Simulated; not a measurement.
# Ba3In2Cl2O5, a composed functional: a self-consistent calculation at fixed positions

Program: an electronic-structure code (development build), plane waves with its own PAW datasets. The cell is disordered. It was generated, and needn't be a real material.

## Input

Lengths are in Å, energies in eV and positions fractional. Keys for the starting density, mixing and convergence are left out.

```yaml
crystal:
  lattice:
    - [7.408101, 0.146619, 0.222674]
    - [-0.169408, 5.923239, 0.683097]
    - [0.388931, 0.223333, 5.477576]
  atoms:
    - { symbol: Ba, position: [0.485909, 0.775015, 0.087278] }
    - { symbol: Ba, position: [0.358428, 0.138969, 0.542331] }
    - { symbol: Ba, position: [0.891051, 0.501931, 0.304248] }
    - { symbol: In, position: [0.254609, 0.341956, 0.02281] }
    - { symbol: In, position: [0.105094, 0.680491, 0.721767] }
    - { symbol: Cl, position: [0.709207, 0.196645, 0.746015] }
    - { symbol: Cl, position: [0.959485, 0.043109, 0.569607] }
    - { symbol: O, position: [0.026266, 0.27055, 0.792489] }
    - { symbol: O, position: [0.710679, 0.088554, 0.345285] }
    - { symbol: O, position: [0.71291, 0.533636, 0.800751] }
    - { symbol: O, position: [0.808283, 0.016222, 0.04967] }
    - { symbol: O, position: [0.053087, 0.996396, 0.051814] }
kpoints:
  mp_grid: { grid: [3, 3, 4], shift: [0.5, 0.5, 0.5] }
magnetization:
  spin_polarized: false
scf:
  occupations: { method: cold, width: 0.0307 }
  lower_state_search: "off"
hamiltonian:
  pseudopotentials: { kind: paw }
  xc: { exchange: b88, correlation: lyp }
basis:
  ecutwfc: 420
```

## Result

- Free energy: -34136.4784 eV per cell, -2844.7065 eV per atom (its zero depends on the PAW datasets)
- Energy extrapolated to zero smearing: -34136.4787 eV per cell
- Valence electrons: 100
- k-points at the start of the run: 18
- Spin: not polarised

Electrons near each atom are the smooth valence density's integral over a sphere (radii in Å: Ba 1.40, In 1.40, Cl 1.28, O 0.95). The spheres may overlap, only waves up to 11 Å⁻¹ are summed, and the values aren't ionic charges.

| Atom | Electrons |
|---|---|
| Ba 1 | 7.40 |
| Ba 2 | 7.49 |
| Ba 3 | 7.40 |
| In 4 | 11.65 |
| In 5 | 11.52 |
| Cl 6 | 6.32 |
| Cl 7 | 6.41 |
| O 8 | 5.53 |
| O 9 | 5.43 |
| O 10 | 5.45 |
| O 11 | 5.38 |
| O 12 | 5.38 |

Long-wave Fourier components of the smooth valence density, as its integral over the cell times exp(-iG·r), in electrons:

| h k l | d, Å | Re | Im |
|---|---|---|---|
| 1 0 0 | 7.373 | 17.0 | 0.67 |
| 0 1 0 | 5.894 | 5.10 | -12.5 |
| 0 0 1 | 5.402 | 11.0 | 11.5 |
| 1 -1 0 | 4.652 | -0.91 | 7.03 |
| 1 0 1 | 4.590 | 3.59 | 3.18 |
| 1 1 0 | 4.557 | 0.03 | 6.21 |
| 0 1 1 | 4.328 | -3.43 | -5.67 |
| 1 0 -1 | 4.157 | -4.88 | -14.4 |
| 1 1 1 | 3.847 | -2.14 | 4.07 |
| 0 1 -1 | 3.708 | -4.27 | 6.91 |
| 2 0 0 | 3.687 | -6.09 | -4.25 |
| 1 -1 -1 | 3.627 | 5.86 | 17.0 |
| 1 -1 1 | 3.431 | 19.8 | 8.48 |
| 1 1 -1 | 3.206 | -0.85 | -6.76 |

This state isn't known to be the ground state.
